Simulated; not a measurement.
# PuB, r2SCAN: a self-consistent calculation at fixed positions

Program: an electronic-structure code (development build), plane waves with its own PAW datasets. The cell matches entry 1511305 of the Crystallography Open Database, at 1.034 times its volume per atom.

## Input

Lengths are in Å, energies in eV and positions fractional. Keys for the starting density, mixing and convergence are left out.

```yaml
crystal:
  lattice:
    - [0.0, 2.479832, 2.479832]
    - [2.479832, 0.0, 2.479832]
    - [2.479832, 2.479832, 0.0]
  atoms:
    - { symbol: Pu, position: [0.5, 0.5, 0.5] }
    - { symbol: B, position: [0.0, 0.0, 0.0] }
kpoints:
  mp_grid: { grid: [6, 6, 6], shift: [0.0, 0.0, 0.0] }
magnetization:
  spin_polarized: false
scf:
  occupations: { method: fermi_dirac }
  lower_state_search: standard
hamiltonian:
  pseudopotentials: { kind: paw }
  xc: r2scan
basis:
  ecutwfc: 500
```

## Result

- Free energy: -15232.0819 eV per cell, -7616.0410 eV per atom (its zero depends on the PAW datasets)
- Energy extrapolated to zero smearing: -15231.9784 eV per cell
- Valence electrons: 19
- k-points at the start of the run: 16
- Spin: not polarised

Electrons near each atom are the smooth valence density's integral over a sphere (radii in Å: Pu 1.40, B 1.15). The spheres may overlap, only waves up to 11 Å⁻¹ are summed, and the values aren't ionic charges.

| Atom | Electrons |
|---|---|
| Pu 1 | 13.47 |
| B 2 | 2.97 |

Long-wave Fourier components of the smooth valence density, as the integral over the cell of the density times exp(-iG·r), in electrons:

| h k l | d, Å | Re | Im |
|---|---|---|---|
| 0 1 0 | 2.864 | -5.50 | 0.00 |
| 1 0 0 | 2.864 | -5.50 | 0.00 |
| 1 1 1 | 2.864 | -5.50 | 0.00 |
| 0 0 1 | 2.864 | -5.50 | 0.00 |
| 0 1 1 | 2.480 | 6.37 | 0.00 |
| 1 0 1 | 2.480 | 6.37 | 0.00 |
| 1 1 0 | 2.480 | 6.37 | 0.00 |
| 1 2 1 | 1.754 | 2.37 | 0.00 |
| 1 -1 0 | 1.754 | 2.37 | 0.00 |
| 2 1 1 | 1.754 | 2.37 | 0.00 |
| 0 1 -1 | 1.754 | 2.37 | 0.00 |
| 1 0 -1 | 1.754 | 2.37 | 0.00 |
| 1 1 2 | 1.754 | 2.37 | 0.00 |
| 0 2 1 | 1.495 | -1.00 | 0.00 |

This state isn't known to be the ground state.
